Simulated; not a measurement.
# YBi, PBE0: a self-consistent calculation at fixed positions

Program: an electronic-structure code (development build), plane waves with its own PAW datasets. The cell is a known structure type with other elements put in, at an estimated volume. It was generated, and needn't be a real material.

## Input

Lengths are in Å, energies in eV and positions fractional. Keys for the starting density, mixing and convergence are left out.

```yaml
crystal:
  lattice:
    - [0.0, 3.187029, 3.187029]
    - [3.187029, 0.0, 3.187029]
    - [3.187029, 3.187029, 0.0]
  atoms:
    - { symbol: "Y", position: [0.0, 0.0, 0.0] }
    - { symbol: Bi, position: [0.5, 0.5, 0.5] }
kpoints:
  mp_grid: { grid: [3, 3, 3], shift: [0, 0, 0] }
magnetization:
  spin_polarized: false
scf:
  occupations: { method: fermi_dirac, width: 0.02 }
hamiltonian:
  pseudopotentials: { kind: paw }
  xc: pbe0
basis:
  ecutwfc: 420
```

## Result

The hybrid ran on the mesh above. Its free energy and density were then corrected to a 5×5×5 mesh, by adding the change that a PBE run showed between the two meshes.

- Free energy: -16250.1831 eV per cell, -8125.0916 eV per atom (its zero depends on the PAW datasets)
- Valence electrons: 26
- k-points at the start of the run: 4
- Spin: not polarised

Electrons near each atom are the smooth valence density's integral over a sphere (radii in Å: Y 1.40, Bi 1.40). The spheres may overlap, only waves up to 11 Å⁻¹ are summed, and the values aren't ionic charges.

| Atom | Electrons |
|---|---|
| Y 1 | 8.70 |
| Bi 2 | 13.06 |

Long-wave Fourier components of the smooth valence density, as its integral over the cell times exp(-iG·r), in electrons:

| h k l | d, Å | Re | Im |
|---|---|---|---|
| 0 0 1 | 3.680 | -3.34 | 0.00 |
| 0 1 0 | 3.680 | -3.34 | 0.00 |
| 1 0 0 | 3.680 | -3.34 | 0.00 |
| 1 1 1 | 3.680 | -3.34 | 0.00 |
| 0 1 1 | 3.187 | 13.9 | 0.00 |
| 1 0 1 | 3.187 | 13.9 | 0.00 |
| 1 1 0 | 3.187 | 13.9 | 0.00 |
| 0 1 -1 | 2.254 | 8.86 | 0.00 |
| 1 0 -1 | 2.254 | 8.86 | 0.00 |
| 1 1 2 | 2.254 | 8.86 | 0.00 |
| 1 2 1 | 2.254 | 8.86 | 0.00 |
| 1 -1 0 | 2.254 | 8.86 | 0.00 |
| 2 1 1 | 2.254 | 8.86 | 0.00 |
| 1 1 -1 | 1.922 | -1.29 | 0.00 |

This state isn't known to be the ground state.
